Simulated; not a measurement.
# BaMg4Ge3, PBEsol: a self-consistent calculation at fixed positions

Program: an electronic-structure code (development build), plane waves with its own PAW datasets. The cell is strained, with displaced atoms. It was generated, and needn't be a real material.

## Input

Lengths are in Å, energies in eV and positions fractional. Keys for the starting density, mixing and convergence are left out.

```yaml
crystal:
  lattice:
    - [4.624036, 0.066088, -0.01541]
    - [0.066088, 4.678605, -0.001143]
    - [-0.029086, -0.002157, 8.914938]
  atoms:
    - { symbol: Ba, position: [0.96688, 0.99301, 0.976715] }
    - { symbol: Mg, position: [0.96886, 0.489619, 0.32248] }
    - { symbol: Mg, position: [0.458622, 0.012934, 0.358424] }
    - { symbol: Mg, position: [0.984165, 0.551087, 0.68852] }
    - { symbol: Mg, position: [0.545468, 0.026304, 0.692501] }
    - { symbol: Ge, position: [0.047122, 0.004266, 0.503746] }
    - { symbol: Ge, position: [0.586289, 0.475895, 0.143766] }
    - { symbol: Ge, position: [0.498542, 0.475773, 0.851601] }
kpoints:
  mp_grid: { grid: [4, 4, 2], shift: [0.0, 0.5, 0.5] }
magnetization:
  spin_polarized: false
scf:
  occupations: { method: fermi_dirac }
  lower_state_search: "off"
hamiltonian:
  pseudopotentials: { kind: paw }
  xc: pbesol
basis:
  ecutwfc: 420
```

## Result

- Free energy: -26273.0261 eV per cell, -3284.1283 eV per atom (its zero depends on the PAW datasets)
- Energy extrapolated to zero smearing: -26272.9956 eV per cell
- Valence electrons: 92
- k-points at the start of the run: 16
- Spin: not polarised

Electrons near each atom are the smooth valence density's integral over a sphere (radii in Å: Ba 1.40, Mg 1.40, Ge 1.40). The spheres may overlap, only waves up to 11 Å⁻¹ are summed, and the values aren't ionic charges.

| Atom | Electrons |
|---|---|
| Ba 1 | 7.41 |
| Mg 2 | 8.96 |
| Mg 3 | 8.99 |
| Mg 4 | 8.96 |
| Mg 5 | 9.00 |
| Ge 6 | 13.07 |
| Ge 7 | 12.94 |
| Ge 8 | 13.01 |

Long-wave Fourier components of the smooth valence density, as the integral over the cell of the density times exp(-iG·r), in electrons:

| h k l | d, Å | Re | Im |
|---|---|---|---|
| 0 0 1 | 8.915 | -5.54 | 3.57 |
| 0 1 0 | 4.677 | -5.13 | -3.59 |
| 1 0 0 | 4.623 | -4.27 | 6.45 |
| 0 0 2 | 4.457 | -7.77 | 4.30 |
| 0 1 -1 | 4.142 | -19.0 | -3.59 |
| 0 1 1 | 4.141 | -23.2 | 0.79 |
| 1 0 -1 | 4.115 | -18.8 | 8.83 |
| 1 0 1 | 4.093 | -15.7 | 6.22 |
| 1 1 0 | 3.336 | 5.02 | -2.90 |
| 1 -1 0 | 3.242 | 3.26 | -15.5 |
| 0 1 -2 | 3.227 | 20.0 | -1.83 |
| 0 1 2 | 3.226 | 23.4 | 2.60 |
| 1 0 -2 | 3.219 | 8.03 | -3.73 |
| 1 0 2 | 3.198 | 22.8 | -8.31 |

This state isn't known to be the ground state.
